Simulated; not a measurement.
# Sc3OsC4, PBE: a self-consistent calculation at fixed positions

Program: an electronic-structure code (development build), plane waves with its own PAW datasets. The cell is strained, with displaced atoms. It was generated, and needn't be a real material.

## Input

Lengths are in Å, energies in eV and positions fractional. Keys for the starting density, mixing and convergence are left out.

```yaml
crystal:
  lattice:
    - [0.040739, 4.637383, 0.057057]
    - [3.255679, 0.030259, 0.079329]
    - [1.500893, 2.255122, -5.924813]
  atoms:
    - { symbol: Sc, position: [0.507897, 0.04107, 0.988459] }
    - { symbol: Sc, position: [0.191839, 0.203321, 0.639801] }
    - { symbol: Sc, position: [0.817995, 0.804584, 0.36436] }
    - { symbol: Os, position: [0.993654, 0.478726, 0.015779] }
    - { symbol: C, position: [0.522864, 0.384433, 0.232689] }
    - { symbol: C, position: [0.179481, 0.35536, 0.248133] }
    - { symbol: C, position: [0.46779, 0.671481, 0.740115] }
    - { symbol: C, position: [0.800499, 0.60486, 0.745131] }
kpoints:
  mp_grid: { grid: [4, 6, 3], shift: [0.0, 0.0, 0.0] }
magnetization:
  spin_polarized: false
scf:
  occupations: { method: fermi_dirac }
  lower_state_search: "off"
hamiltonian:
  pseudopotentials: { kind: paw }
  xc: pbe
basis:
  ecutwfc: 420
```

## Result

- Free energy: -18797.5133 eV per cell, -2349.6892 eV per atom (its zero depends on the PAW datasets)
- Energy extrapolated to zero smearing: -18797.4618 eV per cell
- Valence electrons: 65
- k-points at the start of the run: 38
- Spin: not polarised

Electrons near each atom are the smooth valence density's integral over a sphere (radii in Å: Sc 1.40, Os 1.40, C 1.06). The spheres may overlap, only waves up to 11 Å⁻¹ are summed, and the values aren't ionic charges.

| Atom | Electrons |
|---|---|
| Sc 1 | 10.29 |
| Sc 2 | 9.96 |
| Sc 3 | 10.02 |
| Os 4 | 15.41 |
| C 5 | 4.00 |
| C 6 | 4.15 |
| C 7 | 3.99 |
| C 8 | 4.01 |

Long-wave Fourier components of the smooth valence density, as its integral over the cell times exp(-iG·r), in electrons:

| h k l | d, Å | Re | Im |
|---|---|---|---|
| 0 0 1 | 5.986 | 11.0 | -0.48 |
| 1 0 0 | 4.359 | 6.37 | 0.67 |
| 1 0 1 | 4.287 | 6.35 | -1.60 |
| 0 1 0 | 3.178 | -5.39 | -3.03 |
| 0 1 1 | 3.101 | -3.27 | -1.99 |
| 1 0 -1 | 3.062 | -6.17 | 2.57 |
| 0 0 2 | 2.993 | 3.84 | -1.85 |
| 1 0 2 | 2.988 | -6.81 | -0.61 |
| 1 1 1 | 2.684 | 2.27 | 0.17 |
| 1 -1 0 | 2.641 | 1.36 | -0.21 |
| 0 1 -1 | 2.583 | -6.61 | -4.03 |
| 1 1 0 | 2.501 | -21.1 | -0.28 |
| 0 1 2 | 2.463 | -7.46 | 0.85 |
| 1 -1 1 | 2.439 | -19.0 | -1.08 |

This state isn't known to be the ground state.
